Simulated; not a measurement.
# Si8Os6Y2, r2SCAN: a self-consistent calculation at fixed positions

Program: an electronic-structure code (development build), plane waves with its own PAW datasets. The cell is a known structure type with other elements put in, at an estimated volume. It was generated, and needn't be a real material.

## Input

Lengths are in Å, energies in eV and positions fractional. Keys for the starting density, mixing and convergence are left out.

```yaml
crystal:
  lattice:
    - [3.423454, 0.0, 0.0]
    - [1.711727, -6.84447, 0.0]
    - [0.0, 0.0, -11.393719]
  atoms:
    - { symbol: Si, position: [0.646, 0.708, 0.75] }
    - { symbol: Si, position: [0.354, 0.292, 0.25] }
    - { symbol: Os, position: [0.2014, 0.5972, 0.3918] }
    - { symbol: Os, position: [0.7986, 0.4028, 0.8918] }
    - { symbol: Os, position: [0.7986, 0.4028, 0.6082] }
    - { symbol: Os, position: [0.2014, 0.5972, 0.1082] }
    - { symbol: Si, position: [0.368, 0.264, 0.75] }
    - { symbol: Si, position: [0.632, 0.736, 0.25] }
    - { symbol: "Y", position: [0.5, 0.0, 0.0] }
    - { symbol: "Y", position: [0.5, 0.0, 0.5] }
    - { symbol: Si, position: [0.153, 0.694, 0.892] }
    - { symbol: Si, position: [0.847, 0.306, 0.392] }
    - { symbol: Si, position: [0.847, 0.306, 0.108] }
    - { symbol: Si, position: [0.153, 0.694, 0.608] }
    - { symbol: Os, position: [0.0106, 0.9788, 0.75] }
    - { symbol: Os, position: [0.9894, 0.0212, 0.25] }
kpoints:
  mp_grid: { grid: [5, 3, 2], shift: [0.5, 0.5, 0.0] }
magnetization:
  spin_polarized: false
scf:
  occupations: { method: fermi_dirac }
  lower_state_search: "off"
hamiltonian:
  pseudopotentials: { kind: paw }
  xc: r2scan
basis:
  ecutwfc: 500
```

## Result

- Free energy: -81219.4480 eV per cell, -5076.2155 eV per atom (its zero depends on the PAW datasets)
- Energy extrapolated to zero smearing: -81219.1690 eV per cell
- Valence electrons: 150
- k-points at the start of the run: 16
- Spin: not polarised

Electrons near each atom are the smooth valence density's integral over a sphere (radii in Å: Si 1.40, Os 1.40, Y 1.40). The spheres may overlap, only waves up to 11 Å⁻¹ are summed, and the values aren't ionic charges.

| Atom | Electrons |
|---|---|
| Si 1 | 4.05 |
| Si 2 | 4.05 |
| Os 3 | 14.81 |
| Os 4 | 14.81 |
| Os 5 | 14.81 |
| Os 6 | 14.81 |
| Si 7 | 3.66 |
| Si 8 | 3.66 |
| Y 9 | 8.83 |
| Y 10 | 8.83 |
| Si 11 | 3.81 |
| Si 12 | 3.81 |
| Si 13 | 3.81 |
| Si 14 | 3.81 |
| Os 15 | 14.95 |
| Os 16 | 14.95 |

Long-wave Fourier components of the smooth valence density, as its integral over the cell times exp(-iG·r), in electrons:

| h k l | d, Å | Re | Im |
|---|---|---|---|
| 0 1 0 | 6.845 | -6.50 | 0.00 |
| 0 1 1 | 5.867 | 9.57 | 0.00 |
| 0 1 -1 | 5.867 | -9.57 | 0.00 |
| 0 0 2 | 5.697 | -7.45 | 0.00 |
| 0 1 2 | 4.379 | -16.8 | 0.00 |
| 0 1 -2 | 4.379 | -16.8 | 0.00 |
| 0 2 0 | 3.422 | 36.0 | 0.00 |
| 1 0 0 | 3.321 | 20.3 | 0.00 |
| 1 1 0 | 3.321 | 20.3 | 0.00 |
| 0 1 3 | 3.321 | 18.6 | 0.00 |
| 0 1 -3 | 3.321 | -18.6 | 0.00 |
| 0 2 1 | 3.278 | -25.8 | 0.00 |
| 0 2 -1 | 3.278 | 25.8 | 0.00 |
| 1 0 1 | 3.188 | -19.5 | 0.00 |

This state isn't known to be the ground state.
